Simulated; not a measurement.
# TbO2, r2SCAN +U: a self-consistent calculation at fixed positions

Program: an electronic-structure code (development build), plane waves with its own PAW datasets. The cell is a known structure type with other elements put in, at an estimated volume. It was generated, and needn't be a real material.

## Input

Lengths are in Å, energies in eV and positions fractional. Keys for the starting density, mixing and convergence are left out.

```yaml
crystal:
  lattice:
    - [0.0, 2.55373431, 2.55373431]
    - [2.55373431, 0.0, 2.55373431]
    - [2.55373431, 2.55373431, 0.0]
  atoms:
    - { symbol: Tb, position: [0.0, 0.0, 0.0], spin: 7.0 }
    - { symbol: O, position: [0.25, 0.25, 0.25] }
    - { symbol: O, position: [0.75, 0.75, 0.75] }
kpoints:
  mp_grid: { grid: [6, 6, 6], shift: [0.0, 0.0, 0.0] }
magnetization:
  spin_polarized: true
scf:
  occupations: { method: fermi_dirac, width: 0.0544 }
hamiltonian:
  pseudopotentials: { kind: paw }
  xc: r2scan
  hubbard:
    projectors: all-electron-ortho-atomic
    sites: [{ species: Tb, l: f, u_eff: 4.33 }]
basis:
  ecutwfc: 500
```

## Result

- Free energy: -11097.6922 eV per cell, -3699.2307 eV per atom (its zero depends on the PAW datasets)
- Energy extrapolated to zero smearing: -11097.6922 eV per cell
- Valence electrons: 31
- k-points at the start of the run: 16
- Spin: collinear
- Total spin moment of the cell: about 7.0 μB

Electrons near each atom are the smooth valence density's integral over a sphere (radii in Å: Tb 1.40, O 0.95). The spheres may overlap, only waves up to 11 Å⁻¹ are summed, and the values aren't ionic charges. The spin moments are the program's own, from other spheres that don't overlap.

| Atom | Electrons | Spin moment, μB |
|---|---|---|
| Tb 1 | 16.98 | 6.59 |
| O 2 | 5.84 | 0.16 |
| O 3 | 5.84 | 0.16 |

Eigenvalues of the Hubbard occupation matrices (spin up; spin down):

- Tb 1 4f: 0.99 0.99 0.99 0.99 0.99 0.99 0.99; 0.02 0.02 0.02 0.06 0.06 0.06 0.21

Long-wave Fourier components of the smooth valence density, as its integral over the cell times exp(-iG·r), in electrons:

| h k l | d, Å | Re | Im |
|---|---|---|---|
| 0 0 1 | 2.949 | 11.2 | 0.00 |
| 0 1 0 | 2.949 | 11.2 | 0.00 |
| 1 0 0 | 2.949 | 11.2 | 0.00 |
| 1 1 1 | 2.949 | 11.2 | 0.00 |
| 0 1 1 | 2.554 | 1.67 | 0.00 |
| 1 0 1 | 2.554 | 1.67 | 0.00 |
| 1 1 0 | 2.554 | 1.67 | 0.00 |
| 0 1 -1 | 1.806 | 11.6 | 0.00 |
| 1 0 -1 | 1.806 | 11.6 | 0.00 |
| 1 1 2 | 1.806 | 11.6 | 0.00 |
| 1 2 1 | 1.806 | 11.6 | 0.00 |
| 1 -1 0 | 1.806 | 11.6 | 0.00 |
| 2 1 1 | 1.806 | 11.6 | 0.00 |
| 0 1 2 | 1.540 | 4.68 | 0.00 |

This state isn't known to be the ground state. An open f shell has many self-consistent states, and a run often ends in a higher one.
